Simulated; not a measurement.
# Na2Fe2F6, r2SCAN: a self-consistent calculation at fixed positions

Program: an electronic-structure code (development build), plane waves with its own PAW datasets. The cell is a slab in vacuum. It was generated, and needn't be a real material.

## Input

Lengths are in Å, energies in eV and positions fractional. Keys for the starting density, mixing and convergence are left out.

```yaml
crystal:
  lattice:
    - [3.10022, 0.0, 0.0]
    - [1.785475, 9.042714, 0.0]
    - [0.0, 0.0, 16.744207]
  atoms:
    - { symbol: Na, position: [0.838784, 0.362241, 0.085619], spin: 0.0 }
    - { symbol: Na, position: [0.526813, 0.02254, 0.208999], spin: 0.0 }
    - { symbol: Fe, position: [0.024793, 0.034871, 0.025674], spin: 4.0 }
    - { symbol: Fe, position: [0.199171, 0.690433, 0.141488], spin: -4.0 }
    - { symbol: F, position: [0.330648, 0.461737, 0.169079], spin: 0.0 }
    - { symbol: F, position: [0.073797, 0.911475, 0.124043], spin: 0.0 }
    - { symbol: F, position: [0.936142, 0.223169, 0.223833], spin: 0.0 }
    - { symbol: F, position: [0.679421, 0.737745, 0.226397], spin: 0.0 }
    - { symbol: F, position: [0.461308, 0.157705, 0.071384], spin: 0.0 }
    - { symbol: F, position: [0.726737, 0.645259, 0.071884], spin: 0.0 }
kpoints:
  mp_grid: { grid: [6, 2, 1], shift: [0.5, 0.0, 0.0] }
magnetization:
  spin_polarized: true
scf:
  occupations: { method: fermi_dirac }
hamiltonian:
  pseudopotentials: { kind: paw }
  xc: r2scan
basis:
  ecutwfc: 500
```

## Result

- Free energy: -16810.3752 eV per cell, -1681.0375 eV per atom (its zero depends on the PAW datasets)
- Energy extrapolated to zero smearing: -16810.3131 eV per cell
- Valence electrons: 92
- k-points at the start of the run: 6
- Spin: collinear
- Total spin moment of the cell: about -0.3 μB

Electrons near each atom are the smooth valence density's integral over a sphere (radii in Å: Na 1.40, Fe 1.40, F 0.96). The spheres may overlap, only waves up to 11 Å⁻¹ are summed, and the values aren't ionic charges. The spin moments are the program's own, from other spheres that don't overlap.

| Atom | Electrons | Spin moment, μB |
|---|---|---|
| Na 1 | 8.31 | 0.00 |
| Na 2 | 8.27 | 0.00 |
| Fe 3 | 15.13 | 3.27 |
| Fe 4 | 15.27 | -3.81 |
| F 5 | 6.67 | -0.15 |
| F 6 | 6.77 | 0.01 |
| F 7 | 6.60 | -0.20 |
| F 8 | 6.69 | -0.13 |
| F 9 | 6.73 | 0.12 |
| F 10 | 6.76 | -0.12 |

Long-wave Fourier components of the smooth valence density, as its integral over the cell times exp(-iG·r), in electrons:

| h k l | d, Å | Re | Im |
|---|---|---|---|
| 0 0 1 | 16.744 | 58.2 | -58.8 |
| 0 1 0 | 9.043 | 11.4 | 4.68 |
| 0 0 2 | 8.372 | -0.52 | -58.6 |
| 0 1 1 | 7.957 | 15.7 | -0.68 |
| 0 1 -1 | 7.957 | 2.45 | 3.00 |
| 0 1 2 | 6.143 | 15.4 | -5.47 |
| 0 1 -2 | 6.143 | 0.10 | -8.16 |
| 0 0 3 | 5.581 | -20.2 | -20.5 |
| 0 1 3 | 4.750 | 14.5 | -9.98 |
| 0 1 -3 | 4.750 | 11.7 | -16.4 |
| 0 2 0 | 4.521 | 0.33 | -15.8 |
| 0 2 1 | 4.365 | -1.94 | -4.83 |
| 0 2 -1 | 4.365 | 13.4 | -17.4 |
| 0 0 4 | 4.186 | -3.33 | -1.74 |

This state isn't known to be the ground state.
